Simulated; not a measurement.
# Cu2Na2Te2, LDA: a self-consistent calculation at fixed positions

Program: an electronic-structure code (development build), plane waves with its own PAW datasets. The cell is strained, with displaced atoms. It was generated, and needn't be a real material.

## Input

Lengths are in Å, energies in eV and positions fractional. Keys for the starting density, mixing and convergence are left out.

```yaml
crystal:
  lattice:
    - [4.432955, 0.033596, -0.020491]
    - [0.033596, 4.34195, 0.007805]
    - [-0.033263, 0.01267, 7.071525]
  atoms:
    - { symbol: Cu, position: [0.732734, 0.252996, 0.496218] }
    - { symbol: Cu, position: [0.304823, 0.708117, 0.454887] }
    - { symbol: Na, position: [0.197329, 0.195987, 0.149857] }
    - { symbol: Na, position: [0.831641, 0.741115, 0.847835] }
    - { symbol: Te, position: [0.335193, 0.241127, 0.692017] }
    - { symbol: Te, position: [0.725899, 0.709365, 0.289624] }
kpoints:
  mp_grid: { grid: [4, 4, 3], shift: [0.0, 0.0, 0.5] }
magnetization:
  spin_polarized: false
scf:
  occupations: { method: fermi_dirac }
  lower_state_search: "off"
hamiltonian:
  pseudopotentials: { kind: paw }
  xc: lda
basis:
  ecutwfc: 420
```

## Result

- Free energy: -29700.4072 eV per cell, -4950.0679 eV per atom (its zero depends on the PAW datasets)
- Energy extrapolated to zero smearing: -29700.4062 eV per cell
- Valence electrons: 88
- k-points at the start of the run: 26
- Spin: not polarised

Electrons near each atom are the smooth valence density's integral over a sphere (radii in Å: Cu 1.40, Na 1.40, Te 1.40). The spheres may overlap, only waves up to 11 Å⁻¹ are summed, and the values aren't ionic charges.

| Atom | Electrons |
|---|---|
| Cu 1 | 18.81 |
| Cu 2 | 18.77 |
| Na 3 | 8.26 |
| Na 4 | 8.24 |
| Te 5 | 14.32 |
| Te 6 | 14.41 |

Long-wave Fourier components of the smooth valence density, as the integral over the cell of the density times exp(-iG·r), in electrons:

| h k l | d, Å | Re | Im |
|---|---|---|---|
| 0 0 1 | 7.071 | -34.3 | -5.86 |
| 1 0 0 | 4.432 | -9.43 | 1.89 |
| 0 1 0 | 4.341 | -4.94 | -0.54 |
| 1 0 -1 | 3.772 | 7.41 | 0.07 |
| 1 0 1 | 3.740 | 17.9 | -2.27 |
| 0 1 1 | 3.706 | 19.2 | 4.81 |
| 0 1 -1 | 3.694 | -7.44 | 0.43 |
| 0 0 2 | 3.536 | 6.58 | 7.01 |
| 1 1 0 | 3.126 | 0.63 | -0.46 |
| 1 -1 0 | 3.078 | 3.21 | -3.50 |
| 1 1 -1 | 2.863 | -16.1 | 2.93 |
| 1 1 1 | 2.855 | -42.6 | -5.89 |
| 1 -1 -1 | 2.832 | 18.6 | -7.15 |
| 1 -1 1 | 2.813 | 36.1 | -4.89 |

This state isn't known to be the ground state.
